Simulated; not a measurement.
# Se4Pb2Bi2, PBE: a self-consistent calculation at fixed positions

Program: an electronic-structure code (development build), plane waves with its own PAW datasets. The cell is a known structure type with other elements put in, at an estimated volume. It was generated, and needn't be a real material.

## Input

Lengths are in Å, energies in eV and positions fractional. Keys for the starting density, mixing and convergence are left out.

```yaml
crystal:
  lattice:
    - [3.85068, 4.659371, 0.0]
    - [3.85068, -4.659371, 0.0]
    - [-1.876002, 0.0, -5.685828]
  atoms:
    - { symbol: Se, position: [0.961, 0.961, 0.462] }
    - { symbol: Se, position: [0.551, 0.551, 0.472] }
    - { symbol: Se, position: [0.173, 0.661, 0.124] }
    - { symbol: Se, position: [0.661, 0.173, 0.124] }
    - { symbol: Pb, position: [0.12, 0.12, 0.0] }
    - { symbol: Pb, position: [0.641, 0.641, 0.022] }
    - { symbol: Bi, position: [0.505, 0.057, 0.58] }
    - { symbol: Bi, position: [0.057, 0.505, 0.58] }
kpoints:
  mp_grid: { grid: [3, 3, 3], shift: [0.0, 0.0, 0.0] }
magnetization:
  spin_polarized: false
scf:
  occupations: { method: fermi_dirac }
  lower_state_search: "off"
hamiltonian:
  pseudopotentials: { kind: paw }
  xc: pbe
basis:
  ecutwfc: 420
```

## Result

- Free energy: -70482.4844 eV per cell, -8810.3106 eV per atom (its zero depends on the PAW datasets)
- Energy extrapolated to zero smearing: -70482.3911 eV per cell
- Valence electrons: 122
- k-points at the start of the run: 10
- Spin: not polarised

Electrons near each atom are the smooth valence density's integral over a sphere (radii in Å: Se 1.40, Pb 1.40, Bi 1.40). The spheres may overlap, only waves up to 11 Å⁻¹ are summed, and the values aren't ionic charges.

| Atom | Electrons |
|---|---|
| Se 1 | 14.93 |
| Se 2 | 14.93 |
| Se 3 | 14.94 |
| Se 4 | 14.94 |
| Pb 5 | 11.89 |
| Pb 6 | 11.92 |
| Bi 7 | 12.68 |
| Bi 8 | 12.68 |

Long-wave Fourier components of the smooth valence density, as its integral over the cell times exp(-iG·r), in electrons:

| h k l | d, Å | Re | Im |
|---|---|---|---|
| 0 1 0 | 5.753 | -0.31 | 4.53 |
| 1 0 0 | 5.753 | -0.31 | 4.53 |
| 0 0 1 | 5.686 | -6.18 | -15.6 |
| 1 -1 0 | 4.659 | -0.20 | 0.00 |
| 0 1 -1 | 4.659 | -3.02 | -4.06 |
| 1 0 -1 | 4.659 | -3.02 | -4.06 |
| 1 1 0 | 3.657 | 14.1 | 9.05 |
| 1 1 -1 | 3.638 | -7.44 | 13.8 |
| 0 1 1 | 3.622 | 4.12 | -3.32 |
| 1 0 1 | 3.622 | 4.12 | -3.32 |
| 1 -1 1 | 3.604 | -7.92 | 2.28 |
| 1 -1 -1 | 3.604 | -7.92 | -2.28 |
| 0 2 0 | 2.877 | 19.4 | -39.1 |
| 2 0 0 | 2.877 | 19.4 | -39.1 |

This state isn't known to be the ground state.
